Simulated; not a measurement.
# GdP, PBE: a self-consistent calculation at fixed positions

Program: an electronic-structure code (development build), plane waves with its own PAW datasets. The cell is a known structure type with other elements put in, at an estimated volume. It was generated, and needn't be a real material.

## Input

Lengths are in Å, energies in eV and positions fractional. Keys for the starting density, mixing and convergence are left out.

```yaml
crystal:
  lattice:
    - [0.0, 2.88662444, 2.88662444]
    - [2.88662444, 0.0, 2.88662444]
    - [2.88662444, 2.88662444, 0.0]
  atoms:
    - { symbol: Gd, position: [0.0, 0.0, 0.0], spin: 7.0 }
    - { symbol: P, position: [0.5, 0.5, 0.5] }
kpoints:
  mp_grid: { grid: [5, 5, 5], shift: [0.0, 0.0, 0.0] }
magnetization:
  spin_polarized: true
scf:
  occupations: { method: fermi_dirac, width: 0.0444 }
hamiltonian:
  pseudopotentials: { kind: paw }
  xc: pbe
basis:
  ecutwfc: 420
```

## Result

- Free energy: -10091.1346 eV per cell, -5045.5673 eV per atom (its zero depends on the PAW datasets)
- Energy extrapolated to zero smearing: -10091.1331 eV per cell
- Valence electrons: 23
- k-points at the start of the run: 10
- Spin: collinear
- Total spin moment of the cell: about 7.0 μB

Electrons near each atom are the smooth valence density's integral over a sphere (radii in Å: Gd 1.40, P 1.39). The spheres may overlap, only waves up to 11 Å⁻¹ are summed, and the values aren't ionic charges. The spin moments are the program's own, from other spheres that don't overlap.

| Atom | Electrons | Spin moment, μB |
|---|---|---|
| Gd 1 | 15.68 | 6.94 |
| P 2 | 4.59 | -0.07 |

Long-wave Fourier components of the smooth valence density, as its integral over the cell times exp(-iG·r), in electrons:

| h k l | d, Å | Re | Im |
|---|---|---|---|
| 0 1 0 | 3.333 | 9.02 | 0.00 |
| 1 0 0 | 3.333 | 9.02 | 0.00 |
| 0 0 1 | 3.333 | 9.02 | 0.00 |
| 1 1 1 | 3.333 | 9.02 | 0.00 |
| 0 1 1 | 2.887 | 11.7 | 0.00 |
| 1 0 1 | 2.887 | 11.7 | 0.00 |
| 1 1 0 | 2.887 | 11.7 | 0.00 |
| 1 -1 0 | 2.041 | 7.06 | 0.00 |
| 0 1 -1 | 2.041 | 7.06 | 0.00 |
| 1 0 -1 | 2.041 | 7.06 | 0.00 |
| 1 1 2 | 2.041 | 7.06 | 0.00 |
| 1 2 1 | 2.041 | 7.06 | 0.00 |
| 2 1 1 | 2.041 | 7.06 | 0.00 |
| 1 -1 1 | 1.741 | 5.18 | 0.00 |

This state isn't known to be the ground state.
